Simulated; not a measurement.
# B2Ag, PBE with spin-orbit coupling: a self-consistent calculation at fixed positions

Program: an electronic-structure code (development build), plane waves with its own PAW datasets. The cell matches entry 1509214 of the Crystallography Open Database, at 1.021 times its volume per atom.

## Input

Lengths are in Å, energies in eV and positions fractional. Keys for the starting density, mixing and convergence are left out.

```yaml
crystal:
  lattice:
    - [3.021195, 0.0, 0.0]
    - [-1.510597, 2.616435, 0.0]
    - [0.0, 0.0, 3.26289]
  atoms:
    - { symbol: B, position: [0.3333, 0.6667, 0.5] }
    - { symbol: B, position: [0.6666, 0.3333, 0.5] }
    - { symbol: Ag, position: [0.0, 0.0, 0.0] }
kpoints:
  mp_grid: { grid: [7, 7, 6], shift: [0.0, 0.0, 0.5] }
magnetization:
  noncollinear: true
  spin_orbit: true
scf:
  occupations: { method: fermi_dirac }
hamiltonian:
  pseudopotentials: { kind: paw_fr }
  xc: pbe
basis:
  ecutwfc: 420
```

## Result

- Free energy: -7902.0573 eV per cell, -2634.0191 eV per atom (its zero depends on the PAW datasets)
- Energy extrapolated to zero smearing: -7902.0355 eV per cell
- Valence electrons: 25
- k-points at the start of the run: 48
- Spin: spinor wavefunctions, with every site's spin moment under 0.01 μB

Electrons near each atom are the smooth valence density's integral over a sphere (radii in Å: B 1.15, Ag 1.40). The spheres may overlap, only waves up to 11 Å⁻¹ are summed, and the values aren't ionic charges.

| Atom | Electrons |
|---|---|
| B 1 | 3.41 |
| B 2 | 3.41 |
| Ag 3 | 18.58 |

Long-wave Fourier components of the smooth valence density, as its integral over the cell times exp(-iG·r), in electrons:

| h k l | d, Å | Re | Im |
|---|---|---|---|
| 0 0 1 | 3.263 | 10.0 | 0.00 |
| 0 1 0 | 2.616 | 10.2 | 0.00 |
| 1 0 0 | 2.616 | 10.2 | 0.00 |
| 1 -1 0 | 2.616 | 10.2 | 0.00 |
| 0 1 1 | 2.041 | 9.19 | 0.00 |
| 0 1 -1 | 2.041 | 9.19 | 0.00 |
| 1 0 1 | 2.041 | 9.19 | 0.00 |
| 1 0 -1 | 2.041 | 9.19 | 0.00 |
| 1 -1 1 | 2.041 | 9.19 | 0.00 |
| 1 -1 -1 | 2.041 | 9.19 | 0.00 |
| 0 0 2 | 1.631 | 6.57 | 0.00 |
| 1 1 0 | 1.511 | 5.10 | 0.00 |
| 1 -2 0 | 1.511 | 5.10 | 0.00 |
| 2 -1 0 | 1.511 | 5.10 | 0.00 |

This state isn't known to be the ground state.
